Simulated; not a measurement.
# Cd2P4S8, a composed functional: a self-consistent calculation at fixed positions

Program: an electronic-structure code (development build), plane waves with its own PAW datasets. The cell is a known structure type with other elements put in, at an estimated volume. It was generated, and needn't be a real material.

## Input

Lengths are in Å, energies in eV and positions fractional. Keys for the starting density, mixing and convergence are left out.

```yaml
crystal:
  lattice:
    - [0.0, 5.214546, 5.214546]
    - [5.214546, 0.0, 5.214546]
    - [5.214546, 5.214546, 0.0]
  atoms:
    - { symbol: Cd, position: [0.0, 0.0, 0.0] }
    - { symbol: Cd, position: [0.25, 0.25, 0.25] }
    - { symbol: P, position: [0.625, 0.625, 0.625] }
    - { symbol: P, position: [0.125, 0.625, 0.625] }
    - { symbol: P, position: [0.625, 0.625, 0.125] }
    - { symbol: P, position: [0.625, 0.125, 0.625] }
    - { symbol: S, position: [0.386, 0.386, 0.386] }
    - { symbol: S, position: [0.408, 0.864, 0.864] }
    - { symbol: S, position: [0.386, 0.386, 0.842] }
    - { symbol: S, position: [0.864, 0.408, 0.864] }
    - { symbol: S, position: [0.842, 0.386, 0.386] }
    - { symbol: S, position: [0.864, 0.864, 0.864] }
    - { symbol: S, position: [0.386, 0.842, 0.386] }
    - { symbol: S, position: [0.864, 0.864, 0.408] }
kpoints:
  mp_grid: { grid: [3, 3, 3], shift: [0.0, 0.0, 0.0] }
magnetization:
  spin_polarized: false
scf:
  occupations: { method: fermi_dirac }
  lower_state_search: "off"
hamiltonian:
  pseudopotentials: { kind: paw }
  xc: { exchange: { rpw86: 0.73, pbe: 0.27 }, correlation: pbe }
basis:
  ecutwfc: 420
```

## Result

- Free energy: -26938.1245 eV per cell, -1924.1518 eV per atom (its zero depends on the PAW datasets)
- Energy extrapolated to zero smearing: -26938.1187 eV per cell
- Valence electrons: 108
- k-points at the start of the run: 4
- Spin: not polarised

Electrons near each atom are the smooth valence density's integral over a sphere (radii in Å: Cd 1.40, P 1.39, S 1.32). The spheres may overlap, only waves up to 11 Å⁻¹ are summed, and the values aren't ionic charges.

| Atom | Electrons |
|---|---|
| Cd 1 | 18.87 |
| Cd 2 | 18.87 |
| P 3 | 4.24 |
| P 4 | 4.24 |
| P 5 | 4.24 |
| P 6 | 4.24 |
| S 7 | 5.34 |
| S 8 | 5.34 |
| S 9 | 5.34 |
| S 10 | 5.34 |
| S 11 | 5.34 |
| S 12 | 5.34 |
| S 13 | 5.34 |
| S 14 | 5.34 |

Long-wave Fourier components of the smooth valence density, as its integral over the cell times exp(-iG·r), in electrons:

| h k l | d, Å | Re | Im |
|---|---|---|---|
| 0 0 1 | 6.021 | 9.63 | -9.63 |
| 0 1 0 | 6.021 | 9.63 | -9.63 |
| 1 0 0 | 6.021 | 9.63 | -9.63 |
| 1 1 1 | 6.021 | 9.63 | 9.63 |
| 0 1 -1 | 3.687 | 30.6 | 0.00 |
| 1 0 -1 | 3.687 | 30.6 | 0.00 |
| 1 1 2 | 3.687 | 30.6 | 0.00 |
| 1 2 1 | 3.687 | 30.6 | 0.00 |
| 1 -1 0 | 3.687 | 30.6 | 0.00 |
| 2 1 1 | 3.687 | 30.6 | 0.00 |
| 0 1 2 | 3.144 | 15.9 | 15.9 |
| 0 2 1 | 3.144 | 15.9 | 15.9 |
| 1 0 2 | 3.144 | 15.9 | 15.9 |
| 1 1 -1 | 3.144 | 15.9 | -15.9 |

This state isn't known to be the ground state.
